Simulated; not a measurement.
# PtCs2Cl6N, r2SCAN: a self-consistent calculation at fixed positions

Program: an electronic-structure code (development build), plane waves with its own PAW datasets. The cell is a crystal's, with a point defect. It was generated, and needn't be a real material.

## Input

Lengths are in Å, energies in eV and positions fractional. Keys for the starting density, mixing and convergence are left out.

```yaml
crystal:
  lattice:
    - [-0.020966, 5.226123, 5.152441]
    - [5.073426, 0.065997, 5.065477]
    - [5.269393, 5.335126, -0.12997]
  atoms:
    - { symbol: Pt, position: [0.020143, 0.991279, 0.001022] }
    - { symbol: Cs, position: [0.239737, 0.274246, 0.258107] }
    - { symbol: Cs, position: [0.754983, 0.754478, 0.76345] }
    - { symbol: Cl, position: [0.74268, 0.262713, 0.226594] }
    - { symbol: Cl, position: [0.223985, 0.78912, 0.218915] }
    - { symbol: Cl, position: [0.222696, 0.781276, 0.761703] }
    - { symbol: Cl, position: [0.778527, 0.228178, 0.760029] }
    - { symbol: Cl, position: [0.244224, 0.233861, 0.768303] }
    - { symbol: Cl, position: [0.779469, 0.732999, 0.24763] }
    - { symbol: "N", position: [0.604543, 0.422343, 0.492294] }
kpoints:
  mp_grid: { grid: [3, 3, 3], shift: [0.0, 0.5, 0.0] }
magnetization:
  spin_polarized: false
scf:
  occupations: { method: fermi_dirac }
  lower_state_search: "off"
hamiltonian:
  pseudopotentials: { kind: paw }
  xc: r2scan
basis:
  ecutwfc: 500
```

## Result

- Free energy: -30800.6301 eV per cell, -3080.0630 eV per atom (its zero depends on the PAW datasets)
- Energy extrapolated to zero smearing: -30800.5206 eV per cell
- Valence electrons: 83
- k-points at the start of the run: 14
- Spin: not polarised

Electrons near each atom are the smooth valence density's integral over a sphere (radii in Å: Pt 1.40, Cs 1.40, Cl 1.28, N 1.02). The spheres may overlap, only waves up to 11 Å⁻¹ are summed, and the values aren't ionic charges.

| Atom | Electrons |
|---|---|
| Pt 1 | 16.93 |
| Cs 2 | 6.68 |
| Cs 3 | 6.68 |
| Cl 4 | 6.10 |
| Cl 5 | 6.31 |
| Cl 6 | 6.20 |
| Cl 7 | 6.14 |
| Cl 8 | 6.17 |
| Cl 9 | 6.12 |
| N 10 | 4.11 |

Long-wave Fourier components of the smooth valence density, as its integral over the cell times exp(-iG·r), in electrons:

| h k l | d, Å | Re | Im |
|---|---|---|---|
| 0 0 1 | 6.173 | 15.0 | -0.18 |
| 1 0 0 | 6.005 | 16.6 | 0.66 |
| 1 1 1 | 5.969 | 14.0 | -0.64 |
| 0 1 0 | 5.869 | 13.6 | -1.32 |
| 1 0 1 | 5.245 | 17.8 | -4.21 |
| 0 1 1 | 5.176 | 18.1 | 6.63 |
| 1 1 0 | 5.170 | 18.2 | -2.24 |
| 1 1 2 | 3.747 | 16.2 | -4.76 |
| 1 0 -1 | 3.737 | 15.1 | -4.28 |
| 0 1 -1 | 3.696 | 15.7 | 0.28 |
| 2 1 1 | 3.669 | 14.6 | -4.26 |
| 1 -1 0 | 3.624 | 13.8 | -8.71 |
| 1 2 1 | 3.584 | 15.0 | -0.87 |
| 1 0 2 | 3.204 | 5.99 | 0.09 |

This state isn't known to be the ground state.
